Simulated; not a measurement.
# AuF5Cu, PBE +U: a self-consistent calculation at fixed positions

Program: an electronic-structure code (development build), plane waves with its own PAW datasets. The cell is disordered. It was generated, and needn't be a real material.

## Input

Lengths are in Å, energies in eV and positions fractional. Keys for the starting density, mixing and convergence are left out.

```yaml
crystal:
  lattice:
    - [4.690559, -0.124028, 0.223851]
    - [-0.168192, 4.861098, 0.793609]
    - [0.644005, 0.145662, 4.547511]
  atoms:
    - { symbol: Au, position: [0.842597, 0.161401, 0.142277] }
    - { symbol: F, position: [0.651635, 0.628571, 0.316804] }
    - { symbol: F, position: [0.630449, 0.873554, 0.684013] }
    - { symbol: F, position: [0.28748, 0.880163, 0.006397] }
    - { symbol: F, position: [0.276623, 0.145263, 0.619684] }
    - { symbol: F, position: [0.515693, 0.436419, 0.813036] }
    - { symbol: Cu, position: [0.105213, 0.641122, 0.564311], spin: 1, spin_axis: [0.99851, -0.0264, 0.04765] }
kpoints:
  mp_grid: { grid: [4, 4, 4], shift: [0.5, 0.0, 0.5] }
magnetization:
  noncollinear: true
  spin_orbit: false
scf:
  occupations: { method: fermi_dirac, width: 0.0164 }
hamiltonian:
  pseudopotentials: { kind: paw }
  xc: pbe
  hubbard:
    projectors: all-electron-ortho-atomic
    sites: [{ species: Cu, l: d, u_eff: 1.71 }]
basis:
  ecutwfc: 420
```

## Result

- Free energy: -23801.8219 eV per cell, -3400.2603 eV per atom (its zero depends on the PAW datasets)
- Energy extrapolated to zero smearing: -23801.8204 eV per cell
- Valence electrons: 73
- k-points at the start of the run: 64
- Spin: spinor wavefunctions
- Total spin moment of the cell: about (3.0, -0.1, 0.1) μB

Electrons near each atom are the smooth valence density's integral over a sphere (radii in Å: Au 1.40, F 0.96, Cu 1.40). The spheres may overlap, only waves up to 11 Å⁻¹ are summed, and the values aren't ionic charges. The spin moments are the program's own, under a smooth weight round each atom that overlaps its neighbours', so an atom can show some of a neighbour's spin and they needn't add up to the total.

| Atom | Electrons | Spin moment (x, y, z), μB |
|---|---|---|
| Au 1 | 17.29 | 0.24, -0.01, 0.01 |
| F 2 | 6.50 | 0.32, -0.01, 0.01 |
| F 3 | 6.44 | 0.61, -0.02, 0.03 |
| F 4 | 6.46 | 0.55, -0.01, 0.03 |
| F 5 | 6.47 | 0.52, -0.01, 0.03 |
| F 6 | 6.44 | 0.54, -0.01, 0.03 |
| Cu 7 | 17.64 | 0.28, -0.01, 0.01 |

Eigenvalues of the Hubbard occupation matrices (spin and orbital together):

- Cu 7 3d: 0.83 0.92 0.96 0.99 0.99 0.99 1.00 1.00 1.00 1.00

Long-wave Fourier components of the smooth valence density, as its integral over the cell times exp(-iG·r), in electrons:

| h k l | d, Å | Re | Im |
|---|---|---|---|
| 0 1 0 | 4.823 | 0.24 | 5.85 |
| 1 0 0 | 4.596 | 4.62 | 0.52 |
| 0 0 1 | 4.424 | -6.74 | 4.55 |
| 0 1 1 | 3.642 | 4.95 | -19.7 |
| 1 0 1 | 3.563 | 9.42 | 3.41 |
| 1 -1 0 | 3.488 | -10.1 | 3.17 |
| 1 1 0 | 3.187 | 8.49 | 3.38 |
| 1 1 1 | 2.999 | 7.42 | -25.3 |
| 0 1 -1 | 2.978 | 18.8 | -9.58 |
| 1 0 -1 | 2.910 | -20.5 | 15.8 |
| 1 -1 1 | 2.749 | 10.6 | 6.74 |
| 1 -1 -1 | 2.729 | -5.69 | 5.81 |
| 0 2 0 | 2.411 | -4.70 | -17.7 |
| 0 2 1 | 2.321 | -7.18 | 19.7 |

This state isn't known to be the ground state.
